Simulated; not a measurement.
# FeCo, PBE: a self-consistent calculation at fixed positions

Program: an electronic-structure code (development build), plane waves with its own PAW datasets. The cell is a known structure type with other elements put in, at an estimated volume. It was generated, and needn't be a real material.

## Input

Lengths are in Å, energies in eV and positions fractional. Keys for the starting density, mixing and convergence are left out.

```yaml
crystal:
  lattice:
    - [2.43487348, 0.0, 0.0]
    - [0.0, 2.43487348, 0.0]
    - [0.0, 0.0, 3.4434311]
  atoms:
    - { symbol: Fe, position: [0.0, 0.0, 0.0], spin: 3.4, spin_axis: [0.0, 0.0, 1.0] }
    - { symbol: Co, position: [0.5, 0.5, 0.5], spin: 2.55, spin_axis: [0.99997, 0.0, 0.0071] }
kpoints:
  mp_grid: { grid: [7, 7, 5], shift: [0.0, 0.0, 0.5] }
magnetization:
  noncollinear: true
  spin_orbit: false
scf:
  occupations: { method: cold, width: 0.028 }
hamiltonian:
  pseudopotentials: { kind: paw }
  xc: pbe
basis:
  ecutwfc: 420
```

## Result

The moments were held by a constraint that the input above leaves out: spin_locking {"lock_directions": true}.

- Free energy: -9606.3759 eV per cell, -4803.1879 eV per atom (its zero depends on the PAW datasets)
- Energy extrapolated to zero smearing: -9606.3759 eV per cell
- Valence electrons: 33
- k-points at the start of the run: 30
- Spin: spinor wavefunctions
- Total spin moment of the cell: about (0.0, 0.0, 1.7) μB

Electrons near each atom are the smooth valence density's integral over a sphere (radii in Å: Fe 1.40, Co 1.39). The spheres may overlap, only waves up to 11 Å⁻¹ are summed, and the values aren't ionic charges. The spin moments are the program's own, under a smooth weight round each atom that overlaps its neighbours', so an atom can show some of a neighbour's spin and they needn't add up to the total.

| Atom | Electrons | Spin moment (x, y, z), μB |
|---|---|---|
| Fe 1 | 16.44 | 0.00, 0.00, 1.67 |
| Co 2 | 17.43 | 0.00, 0.00, 0.05 |

Long-wave Fourier components of the smooth valence density, as its integral over the cell times exp(-iG·r), in electrons:

| h k l | d, Å | Re | Im |
|---|---|---|---|
| 0 0 1 | 3.443 | -1.15 | 0.00 |
| 0 1 0 | 2.435 | -1.19 | 0.00 |
| 1 0 0 | 2.435 | -1.19 | 0.00 |
| 0 1 1 | 1.988 | 17.7 | 0.00 |
| 0 1 -1 | 1.988 | 17.7 | 0.00 |
| 1 0 1 | 1.988 | 17.7 | 0.00 |
| 1 0 -1 | 1.988 | 17.7 | 0.00 |
| 0 0 2 | 1.722 | 15.3 | 0.00 |
| 1 1 0 | 1.722 | 15.3 | 0.00 |
| 1 -1 0 | 1.722 | 15.3 | 0.00 |
| 1 1 1 | 1.540 | -1.16 | 0.00 |
| 1 1 -1 | 1.540 | -1.16 | 0.00 |
| 1 -1 1 | 1.540 | -1.16 | 0.00 |
| 1 -1 -1 | 1.540 | -1.16 | 0.00 |
